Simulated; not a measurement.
# Nd2, PBE: a self-consistent calculation at fixed positions

Program: an electronic-structure code (development build), plane waves with its own PAW datasets. The cell is a known structure type with other elements put in, at an estimated volume. It was generated, and needn't be a real material.

## Input

Lengths are in Å, energies in eV and positions fractional. Keys for the starting density, mixing and convergence are left out.

```yaml
crystal:
  lattice:
    - [1.873283, 3.244619, 0.0]
    - [-1.873283, 3.244619, 0.0]
    - [0.0, 0.0, 5.941947]
  atoms:
    - { symbol: Nd, position: [0.3333, 0.3334, 0.25] }
    - { symbol: Nd, position: [0.6666, 0.6667, 0.75] }
kpoints:
  mp_grid: { grid: [6, 6, 3], shift: [0.0, 0.0, 0.0] }
magnetization:
  spin_polarized: false
scf:
  occupations: { method: cold, width: 0.0316 }
  lower_state_search: "off"
hamiltonian:
  pseudopotentials: { kind: paw }
  xc: pbe
basis:
  ecutwfc: 420
```

## Result

- Free energy: -14657.9596 eV per cell, -7328.9798 eV per atom (its zero depends on the PAW datasets)
- Energy extrapolated to zero smearing: -14657.9580 eV per cell
- Valence electrons: 28
- k-points at the start of the run: 26
- Spin: not polarised

Electrons near each atom are the smooth valence density's integral over a sphere (radii in Å: Nd 1.40). The spheres may overlap, only waves up to 11 Å⁻¹ are summed, and the values aren't ionic charges.

| Atom | Electrons |
|---|---|
| Nd 1 | 11.52 |
| Nd 2 | 11.52 |

Long-wave Fourier components of the smooth valence density, as its integral over the cell times exp(-iG·r), in electrons:

| h k l | d, Å | Re | Im |
|---|---|---|---|
| 0 1 0 | 3.245 | -7.12 | 0.00 |
| 1 0 0 | 3.245 | -7.12 | 0.00 |
| 1 1 0 | 3.245 | -7.12 | 0.00 |
| 0 0 2 | 2.971 | -12.8 | 0.00 |
| 0 1 1 | 2.848 | -10.5 | 0.00 |
| 0 1 -1 | 2.848 | 10.5 | 0.00 |
| 1 0 1 | 2.848 | -10.5 | 0.00 |
| 1 0 -1 | 2.848 | 10.5 | 0.00 |
| 1 1 1 | 2.848 | 10.5 | 0.00 |
| 1 1 -1 | 2.848 | -10.5 | 0.00 |
| 0 1 2 | 2.191 | 4.03 | 0.00 |
| 0 1 -2 | 2.191 | 4.03 | 0.00 |
| 1 0 2 | 2.191 | 4.03 | 0.00 |
| 1 0 -2 | 2.191 | 4.03 | 0.00 |

This state isn't known to be the ground state.
